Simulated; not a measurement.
# RhLiO2, BLYP: a self-consistent calculation at fixed positions

Program: an electronic-structure code (development build), plane waves with its own PAW datasets. The cell matches entry 1008161 of the Crystallography Open Database, at 1.003 times its volume per atom.

## Input

Lengths are in Å, energies in eV and positions fractional. Keys for the starting density, mixing and convergence are left out.

```yaml
crystal:
  lattice:
    - [3.022857, 0.0, 0.0]
    - [-1.511428, 2.617874, 0.0]
    - [-1.511428, 0.872625, 4.771179]
  atoms:
    - { symbol: Rh, position: [0.0, 0.0, 0.0] }
    - { symbol: Li, position: [0.5, 0.5, 0.5] }
    - { symbol: O, position: [0.25, 0.75, 0.75] }
    - { symbol: O, position: [0.75, 0.25, 0.25] }
kpoints:
  mp_grid: { grid: [7, 7, 4], shift: [0.0, 0.0, 0.5] }
magnetization:
  spin_polarized: false
scf:
  occupations: { method: cold, width: 0.0126 }
  lower_state_search: "off"
hamiltonian:
  pseudopotentials: { kind: paw }
  xc: blyp
basis:
  ecutwfc: 420
```

## Result

- Free energy: -7761.0316 eV per cell, -1940.2579 eV per atom (its zero depends on the PAW datasets)
- Energy extrapolated to zero smearing: -7761.0316 eV per cell
- Valence electrons: 32
- k-points at the start of the run: 56
- Spin: not polarised

Electrons near each atom are the smooth valence density's integral over a sphere (radii in Å: Rh 1.40, Li 1.40, O 0.95). The spheres may overlap, only waves up to 11 Å⁻¹ are summed, and the values aren't ionic charges.

| Atom | Electrons |
|---|---|
| Rh 1 | 16.43 |
| Li 2 | 3.31 |
| O 3 | 5.66 |
| O 4 | 5.66 |

Long-wave Fourier components of the smooth valence density, as its integral over the cell times exp(-iG·r), in electrons:

| h k l | d, Å | Re | Im |
|---|---|---|---|
| 0 0 1 | 4.771 | 11.5 | 0.00 |
| 1 -1 -1 | 2.575 | 7.55 | 0.00 |
| 0 1 0 | 2.575 | 7.55 | 0.00 |
| 1 0 0 | 2.575 | 7.55 | 0.00 |
| 1 0 -1 | 2.459 | 2.84 | 0.00 |
| 0 1 1 | 2.459 | 2.84 | 0.00 |
| 1 -1 0 | 2.459 | 2.84 | 0.00 |
| 0 0 2 | 2.386 | 2.80 | 0.00 |
| 0 1 -1 | 2.113 | 15.2 | 0.00 |
| 1 0 1 | 2.113 | 15.2 | 0.00 |
| 1 -1 -2 | 2.113 | 15.2 | 0.00 |
| 1 0 -2 | 1.932 | 4.97 | 0.00 |
| 1 -1 1 | 1.932 | 4.97 | 0.00 |
| 0 1 2 | 1.932 | 4.97 | 0.00 |

This state isn't known to be the ground state.
